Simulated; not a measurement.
# Os2ThSi2, a composed functional: a self-consistent calculation at fixed positions

Program: an electronic-structure code (development build), plane waves with its own PAW datasets. The cell is a known structure type with other elements put in, at an estimated volume. It was generated, and needn't be a real material.

## Input

Lengths are in Å, energies in eV and positions fractional. Keys for the starting density, mixing and convergence are left out.

```yaml
crystal:
  lattice:
    - [0.0, 4.230166, 0.0]
    - [4.230166, 0.0, 0.0]
    - [2.115083, 2.115083, -4.915051]
  atoms:
    - { symbol: Os, position: [0.75, 0.25, 0.5] }
    - { symbol: Os, position: [0.25, 0.75, 0.5] }
    - { symbol: Th, position: [0.0, 0.0, 0.0] }
    - { symbol: Si, position: [0.375, 0.375, 0.25] }
    - { symbol: Si, position: [0.625, 0.625, 0.75] }
kpoints:
  mp_grid: { grid: [5, 5, 4], shift: [0.0, 0.0, 0.5] }
magnetization:
  spin_polarized: false
scf:
  occupations: { method: methfessel_paxton, width: 0.0813 }
  lower_state_search: "off"
hamiltonian:
  pseudopotentials: { kind: paw }
  xc:
    exchange: { pbe: { weight: 1.0, kappa: 0.812, mu: 0.242 } }
    correlation: lyp
basis:
  ecutwfc: 420
```

## Result

- Free energy: -37351.7628 eV per cell, -7470.3526 eV per atom (its zero depends on the PAW datasets)
- Energy extrapolated to zero smearing: -37351.7622 eV per cell
- Valence electrons: 52
- k-points at the start of the run: 30
- Spin: not polarised

Electrons near each atom are the smooth valence density's integral over a sphere (radii in Å: Os 1.40, Th 1.40, Si 1.40). The spheres may overlap, only waves up to 11 Å⁻¹ are summed, and the values aren't ionic charges.

| Atom | Electrons |
|---|---|
| Os 1 | 15.10 |
| Os 2 | 15.10 |
| Th 3 | 8.57 |
| Si 4 | 4.02 |
| Si 5 | 4.02 |

Long-wave Fourier components of the smooth valence density, as its integral over the cell times exp(-iG·r), in electrons:

| h k l | d, Å | Re | Im |
|---|---|---|---|
| 0 0 1 | 4.915 | -18.2 | 0.00 |
| 0 1 0 | 3.886 | 3.17 | 0.00 |
| 0 1 1 | 3.886 | 3.17 | 0.00 |
| 1 0 0 | 3.886 | 3.17 | 0.00 |
| 1 0 1 | 3.886 | 3.17 | 0.00 |
| 1 1 1 | 2.991 | -12.3 | 0.00 |
| 1 -1 0 | 2.991 | -12.2 | 0.00 |
| 0 1 2 | 2.591 | 3.66 | 0.00 |
| 0 1 -1 | 2.591 | 3.66 | 0.00 |
| 1 0 2 | 2.591 | 3.66 | 0.00 |
| 1 0 -1 | 2.591 | 3.66 | 0.00 |
| 1 1 0 | 2.555 | 17.7 | 0.00 |
| 1 1 2 | 2.555 | 17.7 | 0.00 |
| 1 -1 1 | 2.555 | 17.7 | 0.00 |

This state isn't known to be the ground state.
